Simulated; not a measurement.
# Fe4C4O12, PBE +U: a self-consistent calculation at fixed positions

Program: an electronic-structure code (development build), plane waves with its own PAW datasets. The cell matches entry 9014761 of the Crystallography Open Database, at 0.998 times its volume per atom.

## Input

Lengths are in Å, energies in eV and positions fractional. Keys for the starting density, mixing and convergence are left out.

```yaml
crystal:
  lattice:
    - [0.0, 2.64689233, 9.50028756]
    - [4.58456184, 0.0, 0.0]
    - [0.0, -2.64690232, 4.75014378]
  atoms:
    - { symbol: Fe, position: [0.0, 0.0, 0.0], spin: 4.0 }
    - { symbol: Fe, position: [0.5, 0.5, 0.0], spin: 4.0 }
    - { symbol: Fe, position: [0.0, 0.5, 0.5], spin: -4.0 }
    - { symbol: Fe, position: [0.5, 0.0, 0.5], spin: -4.0 }
    - { symbol: C, position: [0.25, 0.0, 0.25] }
    - { symbol: C, position: [0.75, 0.5, 0.25] }
    - { symbol: C, position: [0.25, 0.5, 0.75] }
    - { symbol: C, position: [0.75, 0.0, 0.75] }
    - { symbol: O, position: [0.25, 0.2779, 0.25] }
    - { symbol: O, position: [0.75, 0.7779, 0.25] }
    - { symbol: O, position: [0.38895, 0.86105, 0.9721] }
    - { symbol: O, position: [0.88895, 0.36105, 0.9721] }
    - { symbol: O, position: [0.11105, 0.86105, 0.5279] }
    - { symbol: O, position: [0.61105, 0.36105, 0.5279] }
    - { symbol: O, position: [0.25, 0.2221, 0.75] }
    - { symbol: O, position: [0.75, 0.7221, 0.75] }
    - { symbol: O, position: [0.11105, 0.63895, 0.0279] }
    - { symbol: O, position: [0.61105, 0.13895, 0.0279] }
    - { symbol: O, position: [0.38895, 0.63895, 0.4721] }
    - { symbol: O, position: [0.88895, 0.13895, 0.4721] }
kpoints:
  mp_grid: { grid: [3, 4, 5], shift: [0.5, 0.5, 0.0] }
magnetization:
  spin_polarized: true
scf:
  occupations: { method: fermi_dirac }
hamiltonian:
  pseudopotentials: { kind: paw }
  xc: pbe
  hubbard:
    projectors: all-electron-ortho-atomic
    sites: [{ species: Fe, l: d, u_eff: 2.87 }]
basis:
  ecutwfc: 420
```

## Result

- Free energy: -25724.9315 eV per cell, -1286.2466 eV per atom (its zero depends on the PAW datasets)
- Energy extrapolated to zero smearing: -25724.9315 eV per cell
- Valence electrons: 152
- k-points at the start of the run: 30
- Spin: collinear
- Total spin moment of the cell: about 0.0 μB

Electrons near each atom are the smooth valence density's integral over a sphere (radii in Å: Fe 1.40, C 1.06, O 0.95). The spheres may overlap, only waves up to 11 Å⁻¹ are summed, and the values aren't ionic charges. The spin moments are the program's own, from other spheres that don't overlap.

| Atom | Electrons | Spin moment, μB |
|---|---|---|
| Fe 1 | 15.75 | 3.35 |
| Fe 2 | 15.75 | 3.35 |
| Fe 3 | 15.75 | -3.35 |
| Fe 4 | 15.75 | -3.35 |
| C 5 | 6.12 | 0.00 |
| C 6 | 6.12 | 0.00 |
| C 7 | 6.12 | 0.00 |
| C 8 | 6.12 | 0.00 |
| O 9 | 6.05 | 0.00 |
| O 10 | 6.05 | 0.00 |
| O 11 | 6.05 | 0.00 |
| O 12 | 6.05 | 0.00 |
| O 13 | 6.05 | 0.00 |
| O 14 | 6.05 | 0.00 |
| O 15 | 6.05 | 0.00 |
| O 16 | 6.05 | 0.00 |
| O 17 | 6.05 | 0.00 |
| O 18 | 6.05 | 0.00 |
| O 19 | 6.05 | 0.00 |
| O 20 | 6.05 | 0.00 |

Long-wave Fourier components of the smooth valence density, as its integral over the cell times exp(-iG·r), in electrons:

| h k l | d, Å | Re | Im |
|---|---|---|---|
| 1 1 0 | 3.825 | 0.06 | 0.00 |
| 1 -1 0 | 3.825 | -0.06 | 0.00 |
| 1 1 1 | 3.468 | 26.9 | 0.00 |
| 1 -1 1 | 3.468 | 26.9 | 0.00 |
| 2 0 0 | 3.468 | 26.7 | 0.00 |
| 2 0 2 | 2.652 | 59.9 | 0.00 |
| 3 1 1 | 2.652 | 59.8 | 0.00 |
| 3 -1 1 | 2.652 | 59.8 | 0.00 |
| 4 0 2 | 2.375 | -11.4 | 0.00 |
| 3 1 2 | 2.315 | 0.37 | 0.00 |
| 3 -1 2 | 2.315 | -0.37 | 0.00 |
| 1 1 -1 | 2.292 | 24.9 | 0.00 |
| 1 -1 -1 | 2.292 | 24.9 | 0.00 |
| 0 2 0 | 2.292 | 25.1 | 0.00 |

This state isn't known to be the ground state.
